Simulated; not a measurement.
# Si2, PBE: a self-consistent calculation at fixed positions

Program: an electronic-structure code (development build), plane waves with its own PAW datasets. The cell is strained, with displaced atoms. It was generated, and needn't be a real material.

## Input

Lengths are in Å, energies in eV and positions fractional. Keys for the starting density, mixing and convergence are left out.

```yaml
crystal:
  lattice:
    - [-0.034221, 2.764083, 2.726378]
    - [2.689373, 0.013459, 2.678698]
    - [2.733545, 2.760575, -0.030713]
  atoms:
    - { symbol: Si, position: [0.023949, 0.872907, 0.052171] }
    - { symbol: Si, position: [0.221581, 0.143878, 0.35138] }
kpoints:
  mp_grid: { grid: [6, 6, 6], shift: [0.5, 0.5, 0.5] }
magnetization:
  spin_polarized: false
scf:
  occupations: { method: fermi_dirac }
  lower_state_search: "off"
hamiltonian:
  pseudopotentials: { kind: paw }
  xc: pbe
basis:
  ecutwfc: 420
```

## Result

- Free energy: -1271.3344 eV per cell, -635.6672 eV per atom (its zero depends on the PAW datasets)
- Energy extrapolated to zero smearing: -1271.3318 eV per cell
- Valence electrons: 8
- k-points at the start of the run: 108
- Spin: not polarised

Electrons near each atom are the smooth valence density's integral over a sphere (radii in Å: Si 1.40). The spheres may overlap, only waves up to 11 Å⁻¹ are summed, and the values aren't ionic charges.

| Atom | Electrons |
|---|---|
| Si 1 | 3.56 |
| Si 2 | 3.56 |

Long-wave Fourier components of the smooth valence density, as its integral over the cell times exp(-iG·r), in electrons:

| h k l | d, Å | Re | Im |
|---|---|---|---|
| 1 0 0 | 3.190 | 1.49 | -1.45 |
| 0 0 1 | 3.184 | 0.47 | -1.49 |
| 1 1 1 | 3.136 | 0.92 | 1.60 |
| 0 1 0 | 3.116 | 1.62 | -0.09 |
| 1 0 1 | 2.756 | -0.01 | -0.03 |
| 0 1 1 | 2.728 | -0.08 | 0.33 |
| 1 1 0 | 2.717 | 0.10 | -0.11 |
| 1 1 2 | 1.942 | -0.07 | 0.02 |
| 2 1 1 | 1.941 | 0.04 | 0.01 |
| 0 1 -1 | 1.929 | -0.05 | -0.14 |
| 1 2 1 | 1.898 | -0.06 | -0.09 |
| 2 0 1 | 1.664 | -0.25 | -0.09 |
| 1 0 2 | 1.661 | -0.41 | 0.07 |
| 0 1 2 | 1.660 | -0.30 | -0.19 |

This state isn't known to be the ground state.
